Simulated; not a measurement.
# ErNaO6Ba2, LDA: a self-consistent calculation at fixed positions

Program: an electronic-structure code (development build), plane waves with its own PAW datasets. The cell is a known structure type with other elements put in, at an estimated volume. It was generated, and needn't be a real material.

## Input

Lengths are in Å, energies in eV and positions fractional. Keys for the starting density, mixing and convergence are left out.

```yaml
crystal:
  lattice:
    - [0.0, 4.22380559, 4.22380559]
    - [4.22380559, 0.0, 4.22380559]
    - [4.22380559, 4.22380559, 0.0]
  atoms:
    - { symbol: Er, position: [0.5, 0.5, 0.5] }
    - { symbol: Na, position: [0.0, 0.0, 0.0] }
    - { symbol: O, position: [0.75, 0.25, 0.25] }
    - { symbol: O, position: [0.25, 0.75, 0.25] }
    - { symbol: O, position: [0.25, 0.75, 0.75] }
    - { symbol: O, position: [0.75, 0.25, 0.75] }
    - { symbol: O, position: [0.25, 0.25, 0.75] }
    - { symbol: O, position: [0.75, 0.75, 0.25] }
    - { symbol: Ba, position: [0.25, 0.25, 0.25] }
    - { symbol: Ba, position: [0.75, 0.75, 0.75] }
kpoints:
  mp_grid: { grid: [4, 4, 4], shift: [0.0, 0.0, 0.0] }
magnetization:
  spin_polarized: false
scf:
  occupations: { method: fermi_dirac }
  lower_state_search: "off"
hamiltonian:
  pseudopotentials: { kind: paw }
  xc: lda
basis:
  ecutwfc: 420
```

## Result

- Free energy: -28223.4058 eV per cell, -2822.3406 eV per atom (its zero depends on the PAW datasets)
- Energy extrapolated to zero smearing: -28223.1223 eV per cell
- Valence electrons: 87
- k-points at the start of the run: 8
- Spin: not polarised

Electrons near each atom are the smooth valence density's integral over a sphere (radii in Å: Er 1.40, Na 1.40, O 0.95, Ba 1.40). The spheres may overlap, only waves up to 11 Å⁻¹ are summed, and the values aren't ionic charges.

| Atom | Electrons |
|---|---|
| Er 1 | 20.68 |
| Na 2 | 9.13 |
| O 3 | 5.48 |
| O 4 | 5.48 |
| O 5 | 5.48 |
| O 6 | 5.48 |
| O 7 | 5.48 |
| O 8 | 5.48 |
| Ba 9 | 7.33 |
| Ba 10 | 7.33 |

Long-wave Fourier components of the smooth valence density, as its integral over the cell times exp(-iG·r), in electrons:

| h k l | d, Å | Re | Im |
|---|---|---|---|
| 0 0 1 | 4.877 | -10.4 | 0.00 |
| 0 1 0 | 4.877 | -10.4 | 0.00 |
| 1 0 0 | 4.877 | -10.4 | 0.00 |
| 1 1 1 | 4.877 | -10.4 | 0.00 |
| 0 1 1 | 4.224 | 24.2 | 0.00 |
| 1 0 1 | 4.224 | 24.2 | 0.00 |
| 1 1 0 | 4.224 | 24.2 | 0.00 |
| 1 2 1 | 2.987 | 19.0 | 0.00 |
| 2 1 1 | 2.987 | 19.0 | 0.00 |
| 0 1 -1 | 2.987 | 19.0 | 0.00 |
| 1 0 -1 | 2.987 | 19.0 | 0.00 |
| 1 1 2 | 2.987 | 19.0 | 0.00 |
| 1 -1 0 | 2.987 | 19.0 | 0.00 |
| 0 1 2 | 2.547 | -6.61 | 0.00 |

This state isn't known to be the ground state.
